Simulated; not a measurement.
# PrSnAg2Se4, a composed functional: a self-consistent calculation at fixed positions

Program: an electronic-structure code (development build), plane waves with its own PAW datasets. The cell is a known structure type with other elements put in, at an estimated volume. It was generated, and needn't be a real material.

## Input

Lengths are in Å, energies in eV and positions fractional. Keys for the starting density, mixing and convergence are left out.

```yaml
crystal:
  lattice:
    - [-3.504426, 3.693551, 4.106326]
    - [3.504426, -3.693551, 4.106326]
    - [3.504426, 3.693551, -4.106326]
  atoms:
    - { symbol: Pr, position: [0.0, 0.0, 0.0] }
    - { symbol: Sn, position: [0.5, 0.5, 0.0] }
    - { symbol: Ag, position: [0.69269, 0.19269, 0.5] }
    - { symbol: Ag, position: [0.30731, 0.80731, 0.5] }
    - { symbol: Se, position: [0.52386, 0.53313, 0.40103] }
    - { symbol: Se, position: [0.1321, 0.12283, 0.59897] }
    - { symbol: Se, position: [0.47614, 0.87717, 0.00927] }
    - { symbol: Se, position: [0.8679, 0.46687, 0.99073] }
kpoints:
  mp_grid: { grid: [4, 4, 4], shift: [0.0, 0.0, 0.0] }
magnetization:
  spin_polarized: false
scf:
  occupations: { method: fermi_dirac }
  lower_state_search: "off"
hamiltonian:
  pseudopotentials: { kind: paw }
  xc: { exchange: { pbe: 0.52, rpbe: 0.48 }, correlation: lyp }
basis:
  ecutwfc: 420
```

## Result

- Free energy: -50031.6199 eV per cell, -6253.9525 eV per atom (its zero depends on the PAW datasets)
- Energy extrapolated to zero smearing: -50031.3097 eV per cell
- Valence electrons: 129
- k-points at the start of the run: 18
- Spin: not polarised

Electrons near each atom are the smooth valence density's integral over a sphere (radii in Å: Pr 1.40, Sn 1.40, Ag 1.40, Se 1.40). The spheres may overlap, only waves up to 11 Å⁻¹ are summed, and the values aren't ionic charges.

| Atom | Electrons |
|---|---|
| Pr 1 | 10.30 |
| Sn 2 | 12.48 |
| Ag 3 | 18.08 |
| Ag 4 | 18.08 |
| Se 5 | 15.15 |
| Se 6 | 15.15 |
| Se 7 | 15.15 |
| Se 8 | 15.15 |

Long-wave Fourier components of the smooth valence density, as its integral over the cell times exp(-iG·r), in electrons:

| h k l | d, Å | Re | Im |
|---|---|---|---|
| 0 1 -1 | 5.492 | -22.5 | 0.00 |
| 1 0 0 | 5.492 | -22.5 | 0.00 |
| 0 1 0 | 5.331 | 2.41 | 0.00 |
| 1 0 -1 | 5.331 | 2.41 | 0.00 |
| 0 0 1 | 5.085 | -7.13 | 0.00 |
| 1 -1 0 | 5.085 | -7.13 | 0.00 |
| 1 1 -1 | 4.106 | -33.3 | 0.00 |
| 1 -1 1 | 3.694 | 7.15 | 0.00 |
| 1 -1 -1 | 3.504 | 3.43 | 0.00 |
| 0 2 -1 | 3.195 | 32.1 | 34.2 |
| 1 1 0 | 3.195 | 32.1 | -34.2 |
| 1 1 -2 | 3.195 | 32.1 | -34.2 |
| 2 0 -1 | 3.195 | 32.1 | 34.2 |
| 0 1 -2 | 3.036 | 11.1 | 23.6 |

This state isn't known to be the ground state.
